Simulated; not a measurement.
# Fe7Mo6, PBE: a self-consistent calculation at fixed positions

Program: an electronic-structure code (development build), plane waves with its own PAW datasets. The cell is strained, with displaced atoms. It was generated, and needn't be a real material.

## Input

Lengths are in Å, energies in eV and positions fractional. Keys for the starting density, mixing and convergence are left out.

```yaml
crystal:
  lattice:
    - [4.74727, 0.17173, 0.075442]
    - [-2.224912, 4.265843, -0.129805]
    - [-2.186113, 1.170278, 8.609732]
  atoms:
    - { symbol: Fe, position: [0.007751, 0.01067, 0.00706] }
    - { symbol: Fe, position: [0.58855, 0.917723, 0.772201] }
    - { symbol: Fe, position: [0.095535, 0.898892, 0.782038] }
    - { symbol: Fe, position: [0.102423, 0.420172, 0.776085] }
    - { symbol: Fe, position: [0.889401, 0.588162, 0.216539] }
    - { symbol: Fe, position: [0.904661, 0.091291, 0.21236] }
    - { symbol: Fe, position: [0.420557, 0.118105, 0.231709] }
    - { symbol: Mo, position: [0.183038, 0.830664, 0.508507] }
    - { symbol: Mo, position: [0.822617, 0.140953, 0.50473] }
    - { symbol: Mo, position: [0.314042, 0.65223, 0.043127] }
    - { symbol: Mo, position: [0.660296, 0.373643, 0.956362] }
    - { symbol: Mo, position: [0.446379, 0.554752, 0.350903] }
    - { symbol: Mo, position: [0.581718, 0.437127, 0.674358] }
kpoints:
  mp_grid: { grid: [4, 4, 2], shift: [0.0, 0.5, 0.5] }
magnetization:
  spin_polarized: false
scf:
  occupations: { method: fermi_dirac }
  lower_state_search: "off"
hamiltonian:
  pseudopotentials: { kind: paw }
  xc: pbe
basis:
  ecutwfc: 420
```

## Result

- Free energy: -61097.4394 eV per cell, -4699.8030 eV per atom (its zero depends on the PAW datasets)
- Energy extrapolated to zero smearing: -61097.0894 eV per cell
- Valence electrons: 196
- k-points at the start of the run: 16
- Spin: not polarised

Electrons near each atom are the smooth valence density's integral over a sphere (radii in Å: Fe 1.40, Mo 1.40). The spheres may overlap, only waves up to 11 Å⁻¹ are summed, and the values aren't ionic charges.

| Atom | Electrons |
|---|---|
| Fe 1 | 16.25 |
| Fe 2 | 16.23 |
| Fe 3 | 16.27 |
| Fe 4 | 16.23 |
| Fe 5 | 16.16 |
| Fe 6 | 16.25 |
| Fe 7 | 16.16 |
| Mo 8 | 12.56 |
| Mo 9 | 12.55 |
| Mo 10 | 12.67 |
| Mo 11 | 12.76 |
| Mo 12 | 12.65 |
| Mo 13 | 12.88 |

Long-wave Fourier components of the smooth valence density, as its integral over the cell times exp(-iG·r), in electrons:

| h k l | d, Å | Re | Im |
|---|---|---|---|
| 0 0 1 | 8.668 | 17.0 | 1.72 |
| 0 0 2 | 4.334 | -33.0 | -2.79 |
| 0 1 0 | 4.313 | 13.1 | -0.44 |
| 1 0 0 | 4.237 | 14.0 | 1.26 |
| 1 0 -1 | 4.062 | 5.17 | -0.76 |
| 0 1 1 | 4.062 | -4.27 | -1.14 |
| 1 -1 -1 | 3.961 | 14.5 | 2.77 |
| 1 -1 0 | 3.913 | -1.28 | -3.13 |
| 0 1 -1 | 3.688 | 9.99 | -0.67 |
| 1 0 1 | 3.594 | 16.9 | -0.28 |
| 1 -1 -2 | 3.356 | 9.66 | 2.46 |
| 1 0 -2 | 3.295 | -2.37 | 2.34 |
| 1 -1 1 | 3.270 | -0.17 | -6.50 |
| 0 1 2 | 3.260 | -1.37 | 0.16 |

This state isn't known to be the ground state.
